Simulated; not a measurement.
# PdSc, r2SCAN: a self-consistent calculation at fixed positions

Program: an electronic-structure code (development build), plane waves with its own PAW datasets. The cell is a crystal's, with a point defect. It was generated, and needn't be a real material.

## Input

Lengths are in Å, energies in eV and positions fractional. Keys for the starting density, mixing and convergence are left out.

```yaml
crystal:
  lattice:
    - [-0.017788, 2.479406, 2.415262]
    - [2.488243, -0.072226, 2.4697]
    - [2.425174, 2.470775, -0.009157]
  atoms:
    - { symbol: Pd, position: [0.474934, 0.562433, 0.465627] }
    - { symbol: Sc, position: [0.956085, 0.046805, 0.982156] }
kpoints:
  mp_grid: { grid: [6, 6, 6], shift: [0.0, 0.0, 0.5] }
magnetization:
  spin_polarized: false
scf:
  occupations: { method: fermi_dirac, width: 0.1402 }
  lower_state_search: "off"
hamiltonian:
  pseudopotentials: { kind: paw }
  xc: r2scan
basis:
  ecutwfc: 500
```

## Result

- Free energy: -9126.5235 eV per cell, -4563.2617 eV per atom (its zero depends on the PAW datasets)
- Energy extrapolated to zero smearing: -9126.4867 eV per cell
- Valence electrons: 29
- k-points at the start of the run: 108
- Spin: not polarised

Electrons near each atom are the smooth valence density's integral over a sphere (radii in Å: Pd 1.40, Sc 1.40). The spheres may overlap, only waves up to 11 Å⁻¹ are summed, and the values aren't ionic charges.

| Atom | Electrons |
|---|---|
| Pd 1 | 17.83 |
| Sc 2 | 10.21 |

Long-wave Fourier components of the smooth valence density, as its integral over the cell times exp(-iG·r), in electrons:

| h k l | d, Å | Re | Im |
|---|---|---|---|
| 0 1 0 | 2.930 | -4.64 | 2.59 |
| 1 0 0 | 2.845 | -5.21 | -0.10 |
| 0 0 1 | 2.832 | -4.87 | -1.72 |
| 1 1 1 | 2.819 | -5.10 | 0.78 |
| 1 0 1 | 2.510 | 14.1 | 5.63 |
| 0 1 1 | 2.464 | 14.7 | -2.65 |
| 1 1 0 | 2.446 | 14.5 | -2.33 |
| 1 -1 0 | 1.787 | 8.12 | 5.05 |
| 0 1 -1 | 1.774 | 8.07 | -4.80 |
| 1 2 1 | 1.752 | 8.65 | -3.02 |
| 1 1 2 | 1.731 | 8.84 | 1.79 |
| 2 1 1 | 1.730 | 8.73 | 1.96 |
| 1 0 -1 | 1.721 | 8.85 | 0.18 |
| 1 -1 1 | 1.534 | -1.20 | -1.47 |

This state isn't known to be the ground state.
